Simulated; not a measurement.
# PBi, HSE06 with spin-orbit coupling: a self-consistent calculation at fixed positions

Program: an electronic-structure code (development build), plane waves with its own PAW datasets. The cell is a known structure type with other elements put in, then strained and with its atoms displaced. It was generated, and needn't be a real material.

## Input

Lengths are in Å, energies in eV and positions fractional. Keys for the starting density, mixing and convergence are left out.

```yaml
crystal:
  lattice:
    - [-0.000705, 2.874927, 2.875429]
    - [2.875844, -0.000461, 2.875185]
    - [2.87593, 2.874768, -0.000546]
  atoms:
    - { symbol: P, position: [0.486304, 0.498852, 0.518483] }
    - { symbol: Bi, position: [0.019584, 0.005452, 0.011945] }
kpoints:
  mp_grid: { grid: [3, 3, 3], shift: [0, 0, 0] }
magnetization:
  noncollinear: true
  spin_orbit: true
scf:
  occupations: { method: fermi_dirac }
hamiltonian:
  pseudopotentials: { kind: paw_fr }
  xc: hse06
basis:
  ecutwfc: 420
```

## Result

The hybrid ran on the mesh above. Its free energy and density were then corrected to a 5×5×5 mesh, by adding the change that a PBE run showed between the two meshes.

- Free energy: -13168.4570 eV per cell, -6584.2285 eV per atom (its zero depends on the PAW datasets)
- Valence electrons: 20
- k-points at the start of the run: 14
- Spin: spinor wavefunctions, with every site's spin moment under 0.01 μB

Electrons near each atom are the smooth valence density's integral over a sphere (radii in Å: P 1.39, Bi 1.40). The spheres may overlap, only waves up to 11 Å⁻¹ are summed, and the values aren't ionic charges.

| Atom | Electrons |
|---|---|
| P 1 | 4.38 |
| Bi 2 | 12.80 |

Long-wave Fourier components of the smooth valence density, as its integral over the cell times exp(-iG·r), in electrons:

| h k l | d, Å | Re | Im |
|---|---|---|---|
| 1 0 0 | 3.321 | 6.49 | -1.26 |
| 0 0 1 | 3.321 | 6.54 | -0.40 |
| 0 1 0 | 3.321 | 6.54 | -0.32 |
| 1 1 1 | 3.320 | 6.32 | -1.96 |
| 0 1 1 | 2.876 | 9.07 | -0.99 |
| 1 1 0 | 2.876 | 9.01 | -1.02 |
| 1 0 1 | 2.875 | 8.96 | -1.52 |
| 1 0 -1 | 2.034 | 4.84 | -0.14 |
| 1 -1 0 | 2.034 | 4.84 | -0.37 |
| 1 2 1 | 2.033 | 4.69 | -1.19 |
| 0 1 -1 | 2.033 | 4.85 | 0.23 |
| 1 1 2 | 2.033 | 4.64 | -1.41 |
| 2 1 1 | 2.033 | 4.57 | -1.54 |
| 1 -1 -1 | 1.735 | 3.31 | -0.07 |

This state isn't known to be the ground state.
